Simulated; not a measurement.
# Y8Rb8LiS15, PBE: a self-consistent calculation at fixed positions

Program: an electronic-structure code (development build), plane waves with its own PAW datasets. The cell is a crystal's, with a point defect. It was generated, and needn't be a real material.

## Input

Lengths are in Å, energies in eV and positions fractional. Keys for the starting density, mixing and convergence are left out.

```yaml
crystal:
  lattice:
    - [8.068395, 2.205755, -7.604061]
    - [-4.003502, 6.841323, 0.101391]
    - [3.88919, 4.605014, 7.509292]
  atoms:
    - { symbol: "Y", position: [0.12372, 0.383437, 0.636004] }
    - { symbol: "Y", position: [0.127131, 0.869229, 0.624357] }
    - { symbol: "Y", position: [0.376565, 0.132319, 0.872373] }
    - { symbol: "Y", position: [0.374827, 0.610418, 0.872719] }
    - { symbol: "Y", position: [0.632719, 0.388771, 0.116859] }
    - { symbol: "Y", position: [0.629103, 0.879943, 0.128336] }
    - { symbol: "Y", position: [0.876413, 0.127458, 0.365389] }
    - { symbol: "Y", position: [0.886666, 0.62407, 0.387648] }
    - { symbol: Rb, position: [0.000268, 0.016612, 0.99042] }
    - { symbol: Rb, position: [0.984606, 0.48935, 0.00222] }
    - { symbol: Rb, position: [0.240439, 0.267165, 0.247672] }
    - { symbol: Rb, position: [0.256399, 0.771693, 0.243824] }
    - { symbol: Rb, position: [0.498753, 0.997719, 0.501406] }
    - { symbol: Rb, position: [0.502223, 0.514331, 0.500695] }
    - { symbol: Rb, position: [0.741444, 0.243473, 0.748642] }
    - { symbol: Rb, position: [0.730192, 0.751083, 0.737889] }
    - { symbol: Li, position: [0.210675, 0.322228, 0.905765] }
    - { symbol: S, position: [0.213387, 0.815588, 0.909333] }
    - { symbol: S, position: [0.461905, 0.069464, 0.144652] }
    - { symbol: S, position: [0.464365, 0.562864, 0.143549] }
    - { symbol: S, position: [0.712573, 0.3379, 0.416983] }
    - { symbol: S, position: [0.726737, 0.825253, 0.424802] }
    - { symbol: S, position: [0.963647, 0.077717, 0.66414] }
    - { symbol: S, position: [0.961479, 0.580886, 0.64454] }
    - { symbol: S, position: [0.035986, 0.416977, 0.341644] }
    - { symbol: S, position: [0.041243, 0.938611, 0.344263] }
    - { symbol: S, position: [0.298106, 0.175066, 0.600674] }
    - { symbol: S, position: [0.288162, 0.678363, 0.594914] }
    - { symbol: S, position: [0.544789, 0.429828, 0.826824] }
    - { symbol: S, position: [0.534849, 0.912808, 0.843048] }
    - { symbol: S, position: [0.789385, 0.173592, 0.089631] }
    - { symbol: S, position: [0.786208, 0.679319, 0.089348] }
kpoints:
  mp_grid: { grid: [2, 3, 2], shift: [0.0, 0.5, 0.5] }
magnetization:
  spin_polarized: false
scf:
  occupations: { method: fermi_dirac, width: 0.0359 }
  lower_state_search: "off"
hamiltonian:
  pseudopotentials: { kind: paw }
  xc: pbe
basis:
  ecutwfc: 420
```

## Result

- Free energy: -70714.7259 eV per cell, -2209.8352 eV per atom (its zero depends on the PAW datasets)
- Energy extrapolated to zero smearing: -70714.7009 eV per cell
- Valence electrons: 253
- k-points at the start of the run: 6
- Spin: not polarised

Electrons near each atom are the smooth valence density's integral over a sphere (radii in Å: Y 1.40, Rb 1.40, Li 1.40, S 1.32). The spheres may overlap, only waves up to 11 Å⁻¹ are summed, and the values aren't ionic charges.

| Atom | Electrons |
|---|---|
| Y 1 | 8.90 |
| Y 2 | 8.88 |
| Y 3 | 8.93 |
| Y 4 | 8.94 |
| Y 5 | 8.87 |
| Y 6 | 8.85 |
| Y 7 | 8.91 |
| Y 8 | 8.95 |
| Rb 9 | 7.51 |
| Rb 10 | 7.51 |
| Rb 11 | 7.50 |
| Rb 12 | 7.50 |
| Rb 13 | 7.50 |
| Rb 14 | 7.51 |
| Rb 15 | 7.51 |
| Rb 16 | 7.53 |
| Li 17 | 2.90 |
| S 18 | 5.38 |
| S 19 | 5.43 |
| S 20 | 5.44 |
| S 21 | 5.39 |
| S 22 | 5.43 |
| S 23 | 5.38 |
| S 24 | 5.52 |
| S 25 | 5.44 |
| S 26 | 5.44 |
| S 27 | 5.40 |
| S 28 | 5.45 |
| S 29 | 5.44 |
| S 30 | 5.41 |
| S 31 | 5.47 |
| S 32 | 5.43 |

Long-wave Fourier components of the smooth valence density, as its integral over the cell times exp(-iG·r), in electrons:

| h k l | d, Å | Re | Im |
|---|---|---|---|
| 1 0 0 | 11.015 | -0.89 | 3.83 |
| 0 0 1 | 9.345 | -2.33 | 2.07 |
| 0 1 0 | 7.615 | -0.51 | 1.97 |
| 1 0 -1 | 7.521 | -42.2 | 5.38 |
| 1 -1 0 | 6.851 | -1.41 | 0.55 |
| 1 0 1 | 6.787 | -2.59 | -2.16 |
| 0 1 1 | 6.567 | -0.59 | -2.78 |
| 1 -1 -1 | 6.295 | -1.69 | 0.98 |
| 1 1 0 | 5.806 | 2.65 | -3.73 |
| 2 0 0 | 5.507 | 2.30 | 0.60 |
| 0 1 -1 | 5.407 | 2.50 | -1.20 |
| 1 1 1 | 5.155 | 1.38 | -0.63 |
| 1 -1 1 | 4.983 | 0.65 | 0.82 |
| 2 0 -1 | 4.976 | -1.58 | -0.24 |

This state isn't known to be the ground state.
